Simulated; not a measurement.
# Ga4CaBaO8, PBE: a self-consistent calculation at fixed positions

Program: an electronic-structure code (development build), plane waves with its own PAW datasets. The cell matches entry 2008101 of the Crystallography Open Database, at 1.023 times its volume per atom.

## Input

Lengths are in Å, energies in eV and positions fractional. Keys for the starting density, mixing and convergence are left out.

```yaml
crystal:
  lattice:
    - [0.0, 0.0, 5.20057]
    - [4.15839, -4.639501, 2.600285]
    - [4.15839, 4.639501, -2.600285]
  atoms:
    - { symbol: Ga, position: [0.6284, 0.1244, 0.4588] }
    - { symbol: Ga, position: [0.294, 0.8756, 0.5412] }
    - { symbol: Ga, position: [0.6284, 0.5412, 0.8756] }
    - { symbol: Ga, position: [0.294, 0.4588, 0.1244] }
    - { symbol: Ca, position: [0.9339, 0.5, 0.5] }
    - { symbol: Ba, position: [0.0, 0.0, 0.0] }
    - { symbol: O, position: [0.2746, 0.1245, 0.4633] }
    - { symbol: O, position: [0.9358, 0.8755, 0.5367] }
    - { symbol: O, position: [0.2746, 0.5367, 0.8755] }
    - { symbol: O, position: [0.9358, 0.4633, 0.1245] }
    - { symbol: O, position: [0.4086, 0.6704, 0.3296] }
    - { symbol: O, position: [0.7494, 0.3296, 0.6704] }
    - { symbol: O, position: [0.581, 0.1872, 0.1872] }
    - { symbol: O, position: [0.581, 0.8128, 0.8128] }
kpoints:
  mp_grid: { grid: [4, 3, 3], shift: [0.0, 0.0, 0.0] }
magnetization:
  spin_polarized: false
scf:
  occupations: { method: fermi_dirac, width: 0.0228 }
  lower_state_search: "off"
hamiltonian:
  pseudopotentials: { kind: paw }
  xc: pbe
basis:
  ecutwfc: 420
```

## Result

- Free energy: -27449.1562 eV per cell, -1960.6540 eV per atom (its zero depends on the PAW datasets)
- Energy extrapolated to zero smearing: -27449.1562 eV per cell
- Valence electrons: 120
- k-points at the start of the run: 14
- Spin: not polarised

Electrons near each atom are the smooth valence density's integral over a sphere (radii in Å: Ga 1.40, Ca 1.40, Ba 1.40, O 0.95). The spheres may overlap, only waves up to 11 Å⁻¹ are summed, and the values aren't ionic charges.

| Atom | Electrons |
|---|---|
| Ga 1 | 13.34 |
| Ga 2 | 13.34 |
| Ga 3 | 13.34 |
| Ga 4 | 13.34 |
| Ca 5 | 8.42 |
| Ba 6 | 7.34 |
| O 7 | 5.74 |
| O 8 | 5.74 |
| O 9 | 5.74 |
| O 10 | 5.74 |
| O 11 | 5.76 |
| O 12 | 5.76 |
| O 13 | 5.70 |
| O 14 | 5.70 |

Long-wave Fourier components of the smooth valence density, as its integral over the cell times exp(-iG·r), in electrons:

| h k l | d, Å | Re | Im |
|---|---|---|---|
| 0 0 1 | 6.193 | -11.0 | 0.00 |
| 0 1 0 | 6.193 | -11.0 | 0.00 |
| 0 1 -1 | 4.639 | -14.7 | 0.00 |
| 1 0 0 | 4.537 | -13.6 | -0.80 |
| 1 1 -1 | 4.537 | -13.6 | -0.80 |
| 1 0 -1 | 4.410 | 10.9 | 0.13 |
| 1 1 0 | 4.410 | 10.9 | 0.13 |
| 0 1 1 | 4.158 | -38.2 | 0.00 |
| 1 0 1 | 3.196 | -11.8 | -1.08 |
| 1 1 -2 | 3.196 | -11.8 | -1.08 |
| 1 2 -1 | 3.196 | -11.8 | -1.08 |
| 1 -1 0 | 3.196 | -11.8 | -1.08 |
| 0 0 2 | 3.097 | 22.1 | 0.00 |
| 0 2 0 | 3.097 | 22.1 | 0.00 |

This state isn't known to be the ground state.
